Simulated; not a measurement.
# LuCl2O4, PBE: a self-consistent calculation at fixed positions

Program: an electronic-structure code (development build), plane waves with its own PAW datasets. The system is an isolated atom, molecule or cluster in a periodic box.

## Input

Lengths are in Å, energies in eV and positions fractional. Keys for the starting density, mixing and convergence are left out.

```yaml
crystal:
  lattice:
    - [14.073496, 0.0, 0.0]
    - [0.0, 14.073496, 0.0]
    - [0.0, 0.0, 14.073496]
  atoms:
    - { symbol: Lu, position: [0.5, 0.5, 0.5], spin: 1.0 }
    - { symbol: Cl, position: [0.69695312, 0.5, 0.5] }
    - { symbol: Cl, position: [0.5, 0.69695312, 0.5] }
    - { symbol: O, position: [0.340999724, 0.5, 0.5] }
    - { symbol: O, position: [0.5, 0.340999724, 0.5] }
    - { symbol: O, position: [0.5, 0.5, 0.659000276] }
    - { symbol: O, position: [0.5, 0.5, 0.340999724] }
kpoints:
  mp_grid: { grid: [1, 1, 1], shift: [0.0, 0.0, 0.0] }
magnetization:
  spin_polarized: true
scf:
  occupations: { method: fermi_dirac, width: 0.0594 }
hamiltonian:
  pseudopotentials: { kind: paw }
  xc: pbe
basis:
  ecutwfc: 420
```

## Result

- Free energy: -19149.3702 eV per cell, -2735.6243 eV per atom (its zero depends on the PAW datasets)
- Energy extrapolated to zero smearing: -19149.3122 eV per cell
- Valence electrons: 63
- k-points at the start of the run: 1
- Spin: collinear
- Total spin moment of the cell: about 7.0 μB

Electrons near each atom are the smooth valence density's integral over a sphere (radii in Å: Lu 1.40, Cl 1.28, O 0.95). The spheres may overlap, only waves up to 11 Å⁻¹ are summed, and the values aren't ionic charges. The spin moments are the program's own, from other spheres that don't overlap.

| Atom | Electrons | Spin moment, μB |
|---|---|---|
| Lu 1 | 22.92 | 0.02 |
| Cl 2 | 6.00 | 0.45 |
| Cl 3 | 6.00 | 0.45 |
| O 4 | 5.20 | 1.33 |
| O 5 | 5.20 | 1.33 |
| O 6 | 5.19 | 1.37 |
| O 7 | 5.19 | 1.37 |

Long-wave Fourier components of the smooth valence density, as its integral over the cell times exp(-iG·r), in electrons:

| h k l | d, Å | Re | Im |
|---|---|---|---|
| 0 0 1 | 14.073 | -56.1 | 0.00 |
| 0 1 0 | 14.073 | -54.2 | 1.45 |
| 1 0 0 | 14.073 | -54.2 | 1.45 |
| 0 1 1 | 9.951 | 47.7 | -1.32 |
| 0 1 -1 | 9.951 | 47.7 | -1.32 |
| 1 0 1 | 9.951 | 47.7 | -1.32 |
| 1 0 -1 | 9.951 | 47.7 | -1.32 |
| 1 1 0 | 9.951 | 45.9 | -2.63 |
| 1 -1 0 | 9.951 | 45.9 | 0.00 |
| 1 1 1 | 8.125 | -39.7 | 2.38 |
| 1 1 -1 | 8.125 | -39.7 | 2.38 |
| 1 -1 1 | 8.125 | -39.6 | 0.00 |
| 1 -1 -1 | 8.125 | -39.6 | 0.00 |
| 0 0 2 | 7.037 | 41.6 | 0.00 |

This state isn't known to be the ground state.
